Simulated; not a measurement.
# Yb4Cd2Sb4, PBE: a self-consistent calculation at fixed positions

Program: an electronic-structure code (development build), plane waves with its own PAW datasets. The cell is disordered. It was generated, and needn't be a real material.

## Input

Lengths are in Å, energies in eV and positions fractional. Keys for the starting density, mixing and convergence are left out.

```yaml
crystal:
  lattice:
    - [7.611622, -0.101679, -0.056967]
    - [-0.525296, 8.046939, -0.552654]
    - [1.148705, 0.318087, 5.119064]
  atoms:
    - { symbol: Yb, position: [0.863363, 0.057758, 0.942498] }
    - { symbol: Yb, position: [0.471775, 0.496643, 0.826997] }
    - { symbol: Yb, position: [0.246649, 0.205777, 0.483997] }
    - { symbol: Yb, position: [0.26805, 0.696906, 0.390495] }
    - { symbol: Cd, position: [0.662741, 0.356382, 0.266827] }
    - { symbol: Cd, position: [0.588426, 0.886428, 0.614784] }
    - { symbol: Sb, position: [0.263436, 0.979806, 0.973695] }
    - { symbol: Sb, position: [0.05889, 0.400045, 0.100281] }
    - { symbol: Sb, position: [0.879103, 0.729693, 0.266075] }
    - { symbol: Sb, position: [0.892776, 0.583256, 0.75864] }
kpoints:
  mp_grid: { grid: [3, 3, 4], shift: [0.5, 0.0, 0.0] }
magnetization:
  spin_polarized: false
scf:
  occupations: { method: fermi_dirac }
  lower_state_search: "off"
hamiltonian:
  pseudopotentials: { kind: paw }
  xc: pbe
basis:
  ecutwfc: 420
```

## Result

- Free energy: -97628.8167 eV per cell, -9762.8817 eV per atom (its zero depends on the PAW datasets)
- Energy extrapolated to zero smearing: -97628.6244 eV per cell
- Valence electrons: 196
- k-points at the start of the run: 19
- Spin: not polarised

Electrons near each atom are the smooth valence density's integral over a sphere (radii in Å: Yb 1.40, Cd 1.40, Sb 1.40). The spheres may overlap, only waves up to 11 Å⁻¹ are summed, and the values aren't ionic charges.

| Atom | Electrons |
|---|---|
| Yb 1 | 21.98 |
| Yb 2 | 22.01 |
| Yb 3 | 21.98 |
| Yb 4 | 22.01 |
| Cd 5 | 18.74 |
| Cd 6 | 18.74 |
| Sb 7 | 13.11 |
| Sb 8 | 13.17 |
| Sb 9 | 13.13 |
| Sb 10 | 13.15 |

Long-wave Fourier components of the smooth valence density, as its integral over the cell times exp(-iG·r), in electrons:

| h k l | d, Å | Re | Im |
|---|---|---|---|
| 0 1 0 | 8.058 | -11.2 | 2.90 |
| 1 0 0 | 7.421 | -2.94 | -6.36 |
| 1 -1 0 | 5.676 | 11.4 | 3.33 |
| 1 1 0 | 5.265 | 5.77 | -1.99 |
| 0 0 1 | 5.138 | -0.87 | -0.60 |
| 1 0 1 | 4.712 | 15.3 | 5.99 |
| 0 1 -1 | 4.341 | 8.66 | -23.5 |
| 0 1 1 | 4.324 | -2.98 | -3.97 |
| 1 -1 1 | 4.162 | -14.5 | 27.1 |
| 0 2 0 | 4.029 | 9.59 | -1.46 |
| 1 1 1 | 3.979 | 34.1 | -8.87 |
| 1 0 -1 | 3.863 | 29.5 | 39.5 |
| 2 0 0 | 3.711 | -21.6 | 15.6 |
| 1 -2 0 | 3.658 | 9.67 | 47.9 |

This state isn't known to be the ground state.
